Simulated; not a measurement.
# Co4O6, r2SCAN: a self-consistent calculation at fixed positions

Program: an electronic-structure code (development build), plane waves with its own PAW datasets. The cell is a known structure type with other elements put in, at an estimated volume. It was generated, and needn't be a real material.

## Input

Lengths are in Å, energies in eV and positions fractional. Keys for the starting density, mixing and convergence are left out.

```yaml
crystal:
  lattice:
    - [2.519488, -4.36388, 0.0]
    - [-2.519488, 1.454623, 4.580199]
    - [-2.519488, -4.36388, 0.0]
  atoms:
    - { symbol: Co, position: [0.71034, 0.06551, 0.64483] }
    - { symbol: Co, position: [0.28966, 0.43449, 0.85517] }
    - { symbol: Co, position: [0.28966, 0.93449, 0.35517] }
    - { symbol: Co, position: [0.71034, 0.56551, 0.14483] }
    - { symbol: O, position: [0.8051, 0.75, 0.4449] }
    - { symbol: O, position: [0.1949, 0.75, 0.75] }
    - { symbol: O, position: [0.5, 0.75, 0.0551] }
    - { symbol: O, position: [0.1949, 0.25, 0.5551] }
    - { symbol: O, position: [0.8051, 0.25, 0.25] }
    - { symbol: O, position: [0.5, 0.25, 0.9449] }
kpoints:
  mp_grid: { grid: [5, 4, 4], shift: [0.5, 0.0, 0.0] }
magnetization:
  spin_polarized: true
  magnetic_field: 109.06
scf:
  occupations: { method: cold, width: 0.013 }
hamiltonian:
  pseudopotentials: { kind: paw }
  xc: r2scan
basis:
  ecutwfc: 500
```

## Result

- Free energy: -23933.0253 eV per cell, -2393.3025 eV per atom (its zero depends on the PAW datasets)
- Energy extrapolated to zero smearing: -23933.0253 eV per cell
- Valence electrons: 104
- k-points at the start of the run: 42 (the crystal's symmetry wasn't imposed)
- Spin: collinear, with every site's spin moment under 0.01 μB

Electrons near each atom are the smooth valence density's integral over a sphere (radii in Å: Co 1.39, O 0.95). The spheres may overlap, only waves up to 11 Å⁻¹ are summed, and the values aren't ionic charges.

| Atom | Electrons |
|---|---|
| Co 1 | 16.87 |
| Co 2 | 16.87 |
| Co 3 | 16.87 |
| Co 4 | 16.87 |
| O 5 | 5.65 |
| O 6 | 5.65 |
| O 7 | 5.65 |
| O 8 | 5.65 |
| O 9 | 5.65 |
| O 10 | 5.65 |

Long-wave Fourier components of the smooth valence density, as its integral over the cell times exp(-iG·r), in electrons:

| h k l | d, Å | Re | Im |
|---|---|---|---|
| 0 1 1 | 3.684 | -16.5 | 0.00 |
| 1 0 0 | 3.684 | -16.5 | 0.00 |
| 1 -1 1 | 3.684 | -16.5 | 0.00 |
| 1 1 1 | 2.699 | -38.5 | 0.00 |
| 0 1 -1 | 2.699 | -38.5 | 0.00 |
| 1 -2 0 | 2.699 | -38.5 | 0.00 |
| 1 -1 -1 | 2.519 | 33.8 | 0.00 |
| 1 0 2 | 2.519 | 33.8 | 0.00 |
| 2 -1 1 | 2.519 | 33.8 | 0.00 |
| 0 2 0 | 2.290 | 7.61 | 0.00 |
| 1 1 2 | 2.208 | -17.1 | 0.00 |
| 2 0 1 | 2.208 | 17.1 | 0.00 |
| 1 0 -1 | 2.208 | -17.1 | 0.00 |
| 1 -2 -1 | 2.208 | 17.1 | 0.00 |

A later search on this cell and these settings reached a state 2.9 meV per atom lower, so the state above isn't the ground state.
